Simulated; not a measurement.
# LuCo2Al9, r2SCAN: a self-consistent calculation at fixed positions

Program: an electronic-structure code (development build), plane waves with its own PAW datasets. The cell is a known structure type with other elements put in, at an estimated volume. It was generated, and needn't be a real material.

## Input

Lengths are in Å, energies in eV and positions fractional. Keys for the starting density, mixing and convergence are left out.

```yaml
crystal:
  lattice:
    - [7.81506, 0.0, 0.0]
    - [-3.90753, 6.768041, 0.0]
    - [0.0, 0.0, 3.873249]
  atoms:
    - { symbol: Lu, position: [0.0, 0.0, 0.0] }
    - { symbol: Co, position: [0.3333, 0.6667, 0.0] }
    - { symbol: Co, position: [0.6666, 0.3333, 0.0] }
    - { symbol: Al, position: [0.5, 0.0, 0.0] }
    - { symbol: Al, position: [0.5, 0.5, 0.0] }
    - { symbol: Al, position: [0.0, 0.5, 0.0] }
    - { symbol: Al, position: [0.21273, 0.42546, 0.5] }
    - { symbol: Al, position: [0.78727, 0.21273, 0.5] }
    - { symbol: Al, position: [0.57454, 0.78727, 0.5] }
    - { symbol: Al, position: [0.78727, 0.57454, 0.5] }
    - { symbol: Al, position: [0.21273, 0.78727, 0.5] }
    - { symbol: Al, position: [0.42546, 0.21273, 0.5] }
kpoints:
  mp_grid: { grid: [3, 3, 5], shift: [0.0, 0.0, 0.5] }
magnetization:
  spin_polarized: false
scf:
  occupations: { method: gaussian, width: 0.066 }
  lower_state_search: "off"
hamiltonian:
  pseudopotentials: { kind: paw }
  xc: r2scan
basis:
  ecutwfc: 500
```

## Result

- Free energy: -29873.9756 eV per cell, -2489.4980 eV per atom (its zero depends on the PAW datasets)
- Energy extrapolated to zero smearing: -29873.9713 eV per cell
- Valence electrons: 86
- k-points at the start of the run: 12
- Spin: not polarised

Electrons near each atom are the smooth valence density's integral over a sphere (radii in Å: Lu 1.40, Co 1.39, Al 1.40). The spheres may overlap, only waves up to 11 Å⁻¹ are summed, and the values aren't ionic charges.

| Atom | Electrons |
|---|---|
| Lu 1 | 22.57 |
| Co 2 | 17.37 |
| Co 3 | 17.37 |
| Al 4 | 2.46 |
| Al 5 | 2.46 |
| Al 6 | 2.46 |
| Al 7 | 2.21 |
| Al 8 | 2.21 |
| Al 9 | 2.21 |
| Al 10 | 2.21 |
| Al 11 | 2.21 |
| Al 12 | 2.21 |

Long-wave Fourier components of the smooth valence density, as its integral over the cell times exp(-iG·r), in electrons:

| h k l | d, Å | Re | Im |
|---|---|---|---|
| 0 1 0 | 6.768 | 2.59 | 0.00 |
| 1 0 0 | 6.768 | 2.59 | -0.01 |
| 1 -1 0 | 6.768 | 2.59 | -0.01 |
| 1 1 0 | 3.908 | 46.1 | 0.01 |
| 1 -2 0 | 3.908 | 46.1 | 0.01 |
| 2 -1 0 | 3.908 | 46.1 | 0.02 |
| 0 0 1 | 3.873 | 44.3 | 0.00 |
| 0 2 0 | 3.384 | 5.22 | 0.00 |
| 2 0 0 | 3.384 | 5.23 | -0.01 |
| 2 -2 0 | 3.384 | 5.23 | -0.01 |
| 0 1 1 | 3.362 | 4.51 | 0.00 |
| 0 1 -1 | 3.362 | 4.51 | 0.00 |
| 1 0 1 | 3.362 | 4.51 | 0.00 |
| 1 0 -1 | 3.362 | 4.51 | 0.00 |

This state isn't known to be the ground state.
